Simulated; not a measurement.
# Nd8Co8Si4C4O, PBEsol: a self-consistent calculation at fixed positions

Program: an electronic-structure code (development build), plane waves with its own PAW datasets. The cell is a crystal's, with a point defect. It was generated, and needn't be a real material.

## Input

Lengths are in Å, energies in eV and positions fractional. Keys for the starting density, mixing and convergence are left out.

```yaml
crystal:
  lattice:
    - [-3.918479, 0.064645, 8.960107]
    - [7.814551, -0.126227, -0.010011]
    - [-0.096685, 6.275232, 0.001048]
  atoms:
    - { symbol: Nd, position: [0.309125, 0.403372, 0.997077] }
    - { symbol: Nd, position: [0.310333, 0.900452, 0.993709] }
    - { symbol: Nd, position: [0.808827, 0.397568, 0.494844] }
    - { symbol: Nd, position: [0.809356, 0.905728, 0.507456] }
    - { symbol: Nd, position: [0.187458, 0.09731, 0.501432] }
    - { symbol: Nd, position: [0.190246, 0.593427, 0.499619] }
    - { symbol: Nd, position: [0.682618, 0.092007, 0.994451] }
    - { symbol: Nd, position: [0.694789, 0.591518, 0.998904] }
    - { symbol: Co, position: [0.003314, 0.244137, 0.79372] }
    - { symbol: Co, position: [0.000633, 0.745646, 0.797171] }
    - { symbol: Co, position: [0.498039, 0.248638, 0.292954] }
    - { symbol: Co, position: [0.499395, 0.753084, 0.292721] }
    - { symbol: Co, position: [0.999221, 0.247337, 0.209339] }
    - { symbol: Co, position: [0.000857, 0.74726, 0.19767] }
    - { symbol: Co, position: [0.500601, 0.246225, 0.696454] }
    - { symbol: Co, position: [0.505458, 0.748154, 0.706081] }
    - { symbol: Si, position: [0.999079, 0.993947, 0.999641] }
    - { symbol: Si, position: [0.993996, 0.49913, 0.992344] }
    - { symbol: Si, position: [0.497981, 0.001554, 0.499983] }
    - { symbol: Si, position: [0.500688, 0.500652, 0.50228] }
    - { symbol: C, position: [0.995518, 0.248205, 0.507213] }
    - { symbol: C, position: [0.000768, 0.755588, 0.496675] }
    - { symbol: C, position: [0.501461, 0.248219, 0.99698] }
    - { symbol: C, position: [0.498638, 0.751165, 0.00238] }
    - { symbol: O, position: [0.526073, 0.061376, 0.28422] }
kpoints:
  mp_grid: { grid: [2, 3, 3], shift: [0.5, 0.5, 0.5] }
magnetization:
  spin_polarized: false
scf:
  occupations: { method: fermi_dirac, width: 0.1244 }
  lower_state_search: "off"
hamiltonian:
  pseudopotentials: { kind: paw }
  xc: pbesol
total_charge: -1
basis:
  ecutwfc: 420
```

## Result

- Free energy: -102647.1799 eV per cell, -4105.8872 eV per atom (its zero depends on the PAW datasets)
- Energy extrapolated to zero smearing: -102643.8516 eV per cell
- Valence electrons: 287
- k-points at the start of the run: 9
- Spin: not polarised

Electrons near each atom are the smooth valence density's integral over a sphere (radii in Å: Nd 1.40, Co 1.39, Si 1.40, C 1.06, O 0.95). The spheres may overlap, only waves up to 11 Å⁻¹ are summed, and the values aren't ionic charges.

| Atom | Electrons |
|---|---|
| Nd 1 | 11.58 |
| Nd 2 | 11.62 |
| Nd 3 | 11.60 |
| Nd 4 | 11.60 |
| Nd 5 | 11.60 |
| Nd 6 | 11.58 |
| Nd 7 | 11.68 |
| Nd 8 | 11.58 |
| Co 9 | 17.22 |
| Co 10 | 17.18 |
| Co 11 | 18.36 |
| Co 12 | 17.20 |
| Co 13 | 17.07 |
| Co 14 | 17.17 |
| Co 15 | 17.19 |
| Co 16 | 17.16 |
| Si 17 | 3.52 |
| Si 18 | 3.53 |
| Si 19 | 5.67 |
| Si 20 | 3.51 |
| C 21 | 3.92 |
| C 22 | 3.80 |
| C 23 | 3.85 |
| C 24 | 3.89 |
| O 25 | 6.22 |

Long-wave Fourier components of the smooth valence density, as its integral over the cell times exp(-iG·r), in electrons:

| h k l | d, Å | Re | Im |
|---|---|---|---|
| 1 0 0 | 8.955 | -5.77 | 1.11 |
| 1 -1 0 | 7.167 | -6.05 | -1.18 |
| 0 1 0 | 7.154 | 6.25 | -2.61 |
| 0 0 1 | 6.273 | -1.08 | -3.93 |
| 1 0 1 | 5.138 | 2.33 | 4.87 |
| 1 0 -1 | 5.137 | 1.39 | -5.83 |
| 1 -1 1 | 4.790 | -1.25 | 4.75 |
| 0 1 -1 | 4.785 | 0.88 | 7.29 |
| 2 -1 0 | 4.749 | 7.05 | -0.35 |
| 1 1 0 | 4.738 | -5.46 | 3.01 |
| 1 -1 -1 | 4.654 | 1.97 | -7.74 |
| 0 1 1 | 4.651 | -3.94 | -0.30 |
| 2 0 0 | 4.478 | 89.4 | -3.26 |
| 1 -2 0 | 3.906 | -3.96 | -0.25 |

This state isn't known to be the ground state.
